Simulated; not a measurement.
# Ag4Ga4Se8, PBE: a self-consistent calculation at fixed positions

Program: an electronic-structure code (development build), plane waves with its own PAW datasets. The cell is a slab in vacuum. It was generated, and needn't be a real material.

## Input

Lengths are in Å, energies in eV and positions fractional. Keys for the starting density, mixing and convergence are left out.

```yaml
crystal:
  lattice:
    - [11.099011, 0.0, 0.0]
    - [-3.164964, 7.98902, 0.0]
    - [0.0, 0.0, 20.61156731]
  atoms:
    - { symbol: Ag, position: [0.726132, 0.240555, 0.47372615] }
    - { symbol: Ag, position: [0.368427, 0.548221, 0.58761021] }
    - { symbol: Ag, position: [0.412541, 0.325057, 0.41804526] }
    - { symbol: Ag, position: [0.046141, 0.641457, 0.52849149] }
    - { symbol: Ga, position: [0.727835, 0.734391, 0.47278756] }
    - { symbol: Ga, position: [0.363145, 0.050204, 0.58541389] }
    - { symbol: Ga, position: [0.405969, 0.826955, 0.41238979] }
    - { symbol: Ga, position: [0.052155, 0.143301, 0.53236277] }
    - { symbol: Se, position: [0.484639, 0.630087, 0.46617131] }
    - { symbol: Se, position: [0.124509, 0.953229, 0.58380378] }
    - { symbol: Se, position: [0.144357, 0.216389, 0.41570474] }
    - { symbol: Se, position: [0.785798, 0.528665, 0.5343287] }
    - { symbol: Se, position: [0.466846, 0.093666, 0.47564942] }
    - { symbol: Se, position: [0.107813, 0.406919, 0.58718784] }
    - { symbol: Se, position: [0.170745, 0.696036, 0.41347771] }
    - { symbol: Se, position: [0.805596, 0.002485, 0.52545898] }
kpoints:
  mp_grid: { grid: [2, 3, 1], shift: [0.0, 0.0, 0.0] }
magnetization:
  spin_polarized: false
scf:
  occupations: { method: gaussian, width: 0.0181 }
  lower_state_search: "off"
hamiltonian:
  pseudopotentials: { kind: paw }
  xc: pbe
efield:
  axis: 3
  dipole_correction: true
basis:
  ecutwfc: 420
```

## Result

- Free energy: -89245.9471 eV per cell, -5577.8717 eV per atom (its zero depends on the PAW datasets)
- Energy extrapolated to zero smearing: -89245.9469 eV per cell
- Valence electrons: 256
- k-points at the start of the run: 4
- Spin: not polarised

Electrons near each atom are the smooth valence density's integral over a sphere (radii in Å: Ag 1.40, Ga 1.40, Se 1.40). The spheres may overlap, only waves up to 11 Å⁻¹ are summed, and the values aren't ionic charges.

| Atom | Electrons |
|---|---|
| Ag 1 | 17.94 |
| Ag 2 | 17.83 |
| Ag 3 | 17.96 |
| Ag 4 | 17.96 |
| Ga 5 | 11.89 |
| Ga 6 | 11.75 |
| Ga 7 | 11.91 |
| Ga 8 | 12.06 |
| Se 9 | 15.00 |
| Se 10 | 15.04 |
| Se 11 | 14.74 |
| Se 12 | 14.91 |
| Se 13 | 15.04 |
| Se 14 | 14.95 |
| Se 15 | 14.79 |
| Se 16 | 14.96 |

Long-wave Fourier components of the smooth valence density, as its integral over the cell times exp(-iG·r), in electrons:

| h k l | d, Å | Re | Im |
|---|---|---|---|
| 0 0 1 | 20.612 | -233 | 1.28 |
| 1 0 0 | 10.319 | -2.99 | -39.7 |
| 0 0 2 | 10.306 | 173 | -2.01 |
| 1 0 1 | 9.227 | 3.48 | 46.8 |
| 1 0 -1 | 9.227 | 1.17 | 9.29 |
| 0 1 0 | 7.989 | -9.21 | -4.53 |
| 1 -1 0 | 7.875 | 1.43 | 2.38 |
| 0 1 1 | 7.449 | 5.73 | 2.64 |
| 0 1 -1 | 7.449 | 9.50 | 4.97 |
| 1 -1 1 | 7.357 | -1.34 | 1.19 |
| 1 -1 -1 | 7.357 | 0.28 | -3.48 |
| 1 0 2 | 7.292 | -2.48 | -32.3 |
| 1 0 -2 | 7.292 | 1.46 | 37.0 |
| 0 0 3 | 6.870 | -95.5 | 1.90 |

This state isn't known to be the ground state.
